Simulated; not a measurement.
# Mg2In2, a composed functional: a self-consistent calculation at fixed positions

Program: an electronic-structure code (development build), plane waves with its own PAW datasets. The cell is a known structure type with other elements put in, at an estimated volume, with no exact symmetry. It was generated, and needn't be a real material.

## Input

Lengths are in Å, energies in eV and positions fractional. Keys for the starting density, mixing and convergence are left out.

```yaml
crystal:
  lattice:
    - [4.55189784, -0.00931688, 0.13446066]
    - [-0.00931688, 4.77671557, 0.07340308]
    - [0.12894116, 0.0703896, 4.41169572]
  atoms:
    - { symbol: Mg, position: [0.894194, 0.500677, 0.467051] }
    - { symbol: Mg, position: [0.585585, 0.992962, 0.523078] }
    - { symbol: In, position: [0.015109, 0.994082, 0.075045] }
    - { symbol: In, position: [0.602285, 0.423294, 0.014096] }
kpoints:
  mp_grid: { grid: [4, 4, 4], shift: [0.0, 0.5, 0.5] }
magnetization:
  spin_polarized: false
scf:
  occupations: { method: fermi_dirac }
  lower_state_search: "off"
hamiltonian:
  pseudopotentials: { kind: paw }
  xc: { exchange: r2scan, correlation: pbesol }
basis:
  ecutwfc: 500
```

## Result

- Free energy: -15096.9017 eV per cell, -3774.2254 eV per atom (its zero depends on the PAW datasets)
- Energy extrapolated to zero smearing: -15096.8818 eV per cell
- Valence electrons: 46
- k-points at the start of the run: 32
- Spin: not polarised

Electrons near each atom are the smooth valence density's integral over a sphere (radii in Å: Mg 1.40, In 1.40). The spheres may overlap, only waves up to 11 Å⁻¹ are summed, and the values aren't ionic charges.

| Atom | Electrons |
|---|---|
| Mg 1 | 9.08 |
| Mg 2 | 8.91 |
| In 3 | 11.51 |
| In 4 | 11.60 |

Long-wave Fourier components of the smooth valence density, as the integral over the cell of the density times exp(-iG·r), in electrons:

| h k l | d, Å | Re | Im |
|---|---|---|---|
| 0 1 0 | 4.775 | 1.12 | -3.95 |
| 1 0 0 | 4.546 | 1.32 | 14.5 |
| 0 0 1 | 4.404 | 2.46 | -5.88 |
| 1 -1 0 | 3.301 | -0.17 | -9.11 |
| 0 1 1 | 3.289 | -0.23 | -4.34 |
| 1 1 0 | 3.284 | 4.11 | -2.83 |
| 1 0 1 | 3.260 | 1.81 | -9.28 |
| 0 1 -1 | 3.188 | 0.18 | -3.28 |
| 1 0 -1 | 3.074 | 0.80 | 0.92 |
| 1 1 1 | 2.717 | 22.3 | -4.07 |
| 1 -1 1 | 2.669 | 17.1 | -9.39 |
| 1 -1 -1 | 2.615 | 21.4 | -3.29 |
| 1 1 -1 | 2.555 | 24.2 | 2.71 |
| 0 2 0 | 2.387 | 21.9 | 5.82 |

This state isn't known to be the ground state.
